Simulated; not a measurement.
# Cs2I2Bi2Cl2, r2SCAN: a self-consistent calculation at fixed positions

Program: an electronic-structure code (development build), plane waves with its own PAW datasets. The cell is a known structure type with other elements put in, then strained and with its atoms displaced. It was generated, and needn't be a real material.

## Input

Lengths are in Å, energies in eV and positions fractional. Keys for the starting density, mixing and convergence are left out.

```yaml
crystal:
  lattice:
    - [5.030921, -0.073989, 0.077776]
    - [2.635387, -8.246334, 0.06522]
    - [-0.122969, 0.025685, -7.874795]
  atoms:
    - { symbol: Cs, position: [0.380498, 0.206306, 0.2349] }
    - { symbol: Cs, position: [0.581759, 0.780162, 0.755278] }
    - { symbol: I, position: [0.323855, 0.385745, 0.732573] }
    - { symbol: I, position: [0.721773, 0.580504, 0.240952] }
    - { symbol: Bi, position: [0.885694, 0.226101, 0.764004] }
    - { symbol: Bi, position: [0.101744, 0.753195, 0.23637] }
    - { symbol: Cl, position: [0.029626, 0.995222, 0.48999] }
    - { symbol: Cl, position: [0.960554, 0.006368, 0.982088] }
kpoints:
  mp_grid: { grid: [4, 3, 3], shift: [0.5, 0.5, 0.0] }
magnetization:
  spin_polarized: false
scf:
  occupations: { method: fermi_dirac }
  lower_state_search: "off"
hamiltonian:
  pseudopotentials: { kind: paw }
  xc: r2scan
basis:
  ecutwfc: 500
```

## Result

- Free energy: -53422.1494 eV per cell, -6677.7687 eV per atom (its zero depends on the PAW datasets)
- Energy extrapolated to zero smearing: -53422.0943 eV per cell
- Valence electrons: 96
- k-points at the start of the run: 18
- Spin: not polarised

Electrons near each atom are the smooth valence density's integral over a sphere (radii in Å: Cs 1.40, I 1.40, Bi 1.40, Cl 1.28). The spheres may overlap, only waves up to 11 Å⁻¹ are summed, and the values aren't ionic charges.

| Atom | Electrons |
|---|---|
| Cs 1 | 6.67 |
| Cs 2 | 6.67 |
| I 3 | 15.17 |
| I 4 | 15.14 |
| Bi 5 | 12.92 |
| Bi 6 | 12.86 |
| Cl 7 | 6.21 |
| Cl 8 | 6.27 |

Long-wave Fourier components of the smooth valence density, as its integral over the cell times exp(-iG·r), in electrons:

| h k l | d, Å | Re | Im |
|---|---|---|---|
| 0 1 0 | 8.207 | -7.04 | -2.45 |
| 0 0 1 | 7.872 | 2.39 | 0.23 |
| 0 1 -1 | 5.697 | -27.8 | -2.51 |
| 0 1 1 | 5.665 | 29.2 | 3.78 |
| 1 1 0 | 4.847 | 10.3 | 0.89 |
| 1 0 0 | 4.768 | 11.0 | 1.13 |
| 1 1 -1 | 4.186 | 3.90 | -3.77 |
| 1 0 -1 | 4.129 | -3.47 | 8.34 |
| 0 2 0 | 4.103 | -10.5 | -1.65 |
| 1 1 1 | 4.070 | -2.50 | 3.58 |
| 1 0 1 | 4.029 | 6.20 | -0.42 |
| 0 0 2 | 3.936 | -43.3 | -2.88 |
| 1 2 0 | 3.757 | 18.8 | 0.19 |
| 1 -1 0 | 3.649 | 19.4 | -3.78 |

This state isn't known to be the ground state.
